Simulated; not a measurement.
# Ge2Lu2Ru2, r2SCAN: a self-consistent calculation at fixed positions

Program: an electronic-structure code (development build), plane waves with its own PAW datasets. The cell is a known structure type with other elements put in, at an estimated volume. It was generated, and needn't be a real material.

## Input

Lengths are in Å, energies in eV and positions fractional. Keys for the starting density, mixing and convergence are left out.

```yaml
crystal:
  lattice:
    - [4.07684062, 0.0, 0.0]
    - [0.0, 4.07684062, 0.0]
    - [0.0, 0.0, 6.68148884]
  atoms:
    - { symbol: Ge, position: [0.0, 0.5, 0.81] }
    - { symbol: Ge, position: [0.5, 0.0, 0.19] }
    - { symbol: Lu, position: [0.0, 0.5, 0.31] }
    - { symbol: Lu, position: [0.5, 0.0, 0.69] }
    - { symbol: Ru, position: [0.0, 0.0, 0.0] }
    - { symbol: Ru, position: [0.5, 0.5, 0.0] }
kpoints:
  mp_grid: { grid: [5, 5, 3], shift: [0.5, 0.5, 0.0] }
magnetization:
  spin_polarized: false
scf:
  occupations: { method: fermi_dirac }
  lower_state_search: "off"
hamiltonian:
  pseudopotentials: { kind: paw }
  xc: r2scan
basis:
  ecutwfc: 500
```

## Result

- Free energy: -49878.4991 eV per cell, -8313.0832 eV per atom (its zero depends on the PAW datasets)
- Energy extrapolated to zero smearing: -49878.4352 eV per cell
- Valence electrons: 110
- k-points at the start of the run: 12
- Spin: not polarised

Electrons near each atom are the smooth valence density's integral over a sphere (radii in Å: Ge 1.40, Lu 1.40, Ru 1.40). The spheres may overlap, only waves up to 11 Å⁻¹ are summed, and the values aren't ionic charges.

| Atom | Electrons |
|---|---|
| Ge 1 | 13.63 |
| Ge 2 | 13.63 |
| Lu 3 | 22.90 |
| Lu 4 | 22.90 |
| Ru 5 | 15.63 |
| Ru 6 | 15.63 |

Long-wave Fourier components of the smooth valence density, as the integral over the cell of the density times exp(-iG·r), in electrons:

| h k l | d, Å | Re | Im |
|---|---|---|---|
| 0 0 1 | 6.681 | 21.5 | 0.00 |
| 0 1 1 | 3.480 | 0.00 | 15.0 |
| 0 1 -1 | 3.480 | 0.00 | -15.0 |
| 1 0 1 | 3.480 | 0.00 | -15.0 |
| 1 0 -1 | 3.480 | 0.00 | 15.0 |
| 0 0 2 | 3.341 | -20.5 | 0.00 |
| 1 1 0 | 2.883 | -33.8 | 0.00 |
| 1 -1 0 | 2.883 | -33.8 | 0.00 |
| 1 1 1 | 2.647 | 22.2 | 0.00 |
| 1 1 -1 | 2.647 | 22.2 | 0.00 |
| 1 -1 1 | 2.647 | 22.2 | 0.00 |
| 1 -1 -1 | 2.647 | 22.2 | 0.00 |
| 0 1 2 | 2.584 | 0.00 | -33.3 |
| 0 1 -2 | 2.584 | 0.00 | 33.3 |

This state isn't known to be the ground state.
